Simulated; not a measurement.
# O3PbTi, PBE +U with spin-orbit coupling: a self-consistent calculation at fixed positions

Program: an electronic-structure code (development build), plane waves with its own PAW datasets. The cell is strained, with displaced atoms. It was generated, and needn't be a real material.

## Input

Lengths are in Å, energies in eV and positions fractional. Keys for the starting density, mixing and convergence are left out.

```yaml
crystal:
  lattice:
    - [3.99736313, 0.06420691, -0.04999312]
    - [0.06420691, 3.93562291, -0.07059761]
    - [-0.05295002, -0.07477318, 4.11004264]
  atoms:
    - { symbol: O, position: [0.49327159, 0.00891486, 0.61367891] }
    - { symbol: O, position: [0.00462513, 0.48878612, 0.61860444] }
    - { symbol: O, position: [0.49819117, 0.49241826, 0.1353531] }
    - { symbol: Pb, position: [0.01135029, 0.00058028, 0.99983433] }
    - { symbol: Ti, position: [0.5046115, 0.49508675, 0.53055306], spin: 1, spin_axis: [-0.01288, -0.01819, 0.99975] }
kpoints:
  mp_grid: { grid: [5, 5, 5], shift: [0.5, 0.0, 0.0] }
magnetization:
  noncollinear: true
  spin_orbit: true
scf:
  occupations: { method: fermi_dirac }
hamiltonian:
  pseudopotentials: { kind: paw_fr }
  xc: pbe
  hubbard:
    projectors: all-electron-ortho-atomic
    sites: [{ species: Ti, l: d, u_eff: 1.98 }]
basis:
  ecutwfc: 420
```

## Result

- Free energy: -16148.8273 eV per cell, -3229.7655 eV per atom (its zero depends on the PAW datasets)
- Energy extrapolated to zero smearing: -16148.8273 eV per cell
- Valence electrons: 44
- k-points at the start of the run: 125
- Spin: spinor wavefunctions, with every site's spin moment under 0.01 μB

Electrons near each atom are the smooth valence density's integral over a sphere (radii in Å: O 0.95, Pb 1.40, Ti 1.40). The spheres may overlap, only waves up to 11 Å⁻¹ are summed, and the values aren't ionic charges.

| Atom | Electrons |
|---|---|
| O 1 | 5.70 |
| O 2 | 5.68 |
| O 3 | 5.82 |
| Pb 4 | 11.85 |
| Ti 5 | 12.37 |

Eigenvalues of the Hubbard occupation matrices (spin and orbital together):

- Ti 5 3d: 0.14 0.14 0.21 0.21 0.22 0.22 0.26 0.26 0.32 0.32

Long-wave Fourier components of the smooth valence density, as the integral over the cell of the density times exp(-iG·r), in electrons:

| h k l | d, Å | Re | Im |
|---|---|---|---|
| 0 0 1 | 4.107 | -3.35 | 4.66 |
| 1 0 0 | 3.995 | -4.33 | -0.85 |
| 0 1 0 | 3.932 | -4.29 | -1.20 |
| 1 0 -1 | 2.899 | 11.1 | -2.59 |
| 0 1 -1 | 2.892 | 10.8 | -1.41 |
| 1 1 0 | 2.848 | 9.52 | -0.37 |
| 1 0 1 | 2.829 | 11.1 | 1.56 |
| 0 1 1 | 2.791 | 10.9 | 2.28 |
| 1 -1 0 | 2.759 | 9.26 | -1.02 |
| 1 1 -1 | 2.389 | 7.75 | 6.57 |
| 1 -1 1 | 2.299 | 7.51 | -6.60 |
| 1 1 1 | 2.294 | 7.76 | -6.68 |
| 1 -1 -1 | 2.282 | 7.50 | 6.32 |
| 0 0 2 | 2.054 | 9.27 | -11.2 |

This state isn't known to be the ground state.
